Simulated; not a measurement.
# Cl6Na2F, r2SCAN: a self-consistent calculation at fixed positions

Program: an electronic-structure code (development build), plane waves with its own PAW datasets. The cell is a crystal's, with a point defect. It was generated, and needn't be a real material.

## Input

Lengths are in Å, energies in eV and positions fractional. Keys for the starting density, mixing and convergence are left out.

```yaml
crystal:
  lattice:
    - [7.398657, -0.010931, 0.042037]
    - [-3.708795, 6.35649, -0.043878]
    - [0.023997, -0.015068, 4.063067]
  atoms:
    - { symbol: Cl, position: [0.37685, 0.270727, 0.222346] }
    - { symbol: Cl, position: [0.066679, 0.381807, 0.750815] }
    - { symbol: Cl, position: [0.713729, 0.092505, 0.233587] }
    - { symbol: Cl, position: [0.599392, 0.697158, 0.777424] }
    - { symbol: Cl, position: [0.904472, 0.615141, 0.318174] }
    - { symbol: Cl, position: [0.307848, 0.92159, 0.704701] }
    - { symbol: Na, position: [0.338785, 0.654514, 0.268362] }
    - { symbol: Na, position: [0.671258, 0.350353, 0.755422] }
    - { symbol: F, position: [0.009173, 0.987243, 0.565721] }
kpoints:
  mp_grid: { grid: [3, 3, 5], shift: [0.5, 0.0, 0.0] }
magnetization:
  spin_polarized: false
scf:
  occupations: { method: fermi_dirac }
  lower_state_search: "off"
hamiltonian:
  pseudopotentials: { kind: paw }
  xc: r2scan
basis:
  ecutwfc: 500
```

## Result

- Free energy: -10289.0128 eV per cell, -1143.2236 eV per atom (its zero depends on the PAW datasets)
- Energy extrapolated to zero smearing: -10288.7475 eV per cell
- Valence electrons: 67
- k-points at the start of the run: 23
- Spin: not polarised

Electrons near each atom are the smooth valence density's integral over a sphere (radii in Å: Cl 1.28, Na 1.40, F 0.96). The spheres may overlap, only waves up to 11 Å⁻¹ are summed, and the values aren't ionic charges.

| Atom | Electrons |
|---|---|
| Cl 1 | 5.98 |
| Cl 2 | 5.98 |
| Cl 3 | 5.96 |
| Cl 4 | 6.01 |
| Cl 5 | 5.98 |
| Cl 6 | 5.94 |
| Na 7 | 8.28 |
| Na 8 | 8.33 |
| F 9 | 6.44 |

Long-wave Fourier components of the smooth valence density, as its integral over the cell times exp(-iG·r), in electrons:

| h k l | d, Å | Re | Im |
|---|---|---|---|
| 1 -1 0 | 6.401 | -3.18 | -1.15 |
| 1 0 0 | 6.385 | -3.69 | 0.41 |
| 0 1 0 | 6.351 | -4.08 | -0.16 |
| 0 0 1 | 4.063 | -7.32 | 2.75 |
| 2 -1 0 | 3.699 | 9.19 | -1.66 |
| 1 -2 0 | 3.679 | 11.4 | -2.13 |
| 1 1 0 | 3.670 | 9.91 | -2.27 |
| 1 -1 1 | 3.452 | 3.27 | 3.85 |
| 1 0 1 | 3.438 | -12.8 | 4.09 |
| 0 1 -1 | 3.434 | -9.12 | -4.29 |
| 1 0 -1 | 3.418 | -1.30 | -0.89 |
| 0 1 1 | 3.411 | -0.06 | -2.08 |
| 1 -1 -1 | 3.409 | -9.08 | 0.90 |
| 2 -2 0 | 3.200 | -6.43 | -2.26 |

This state isn't known to be the ground state.
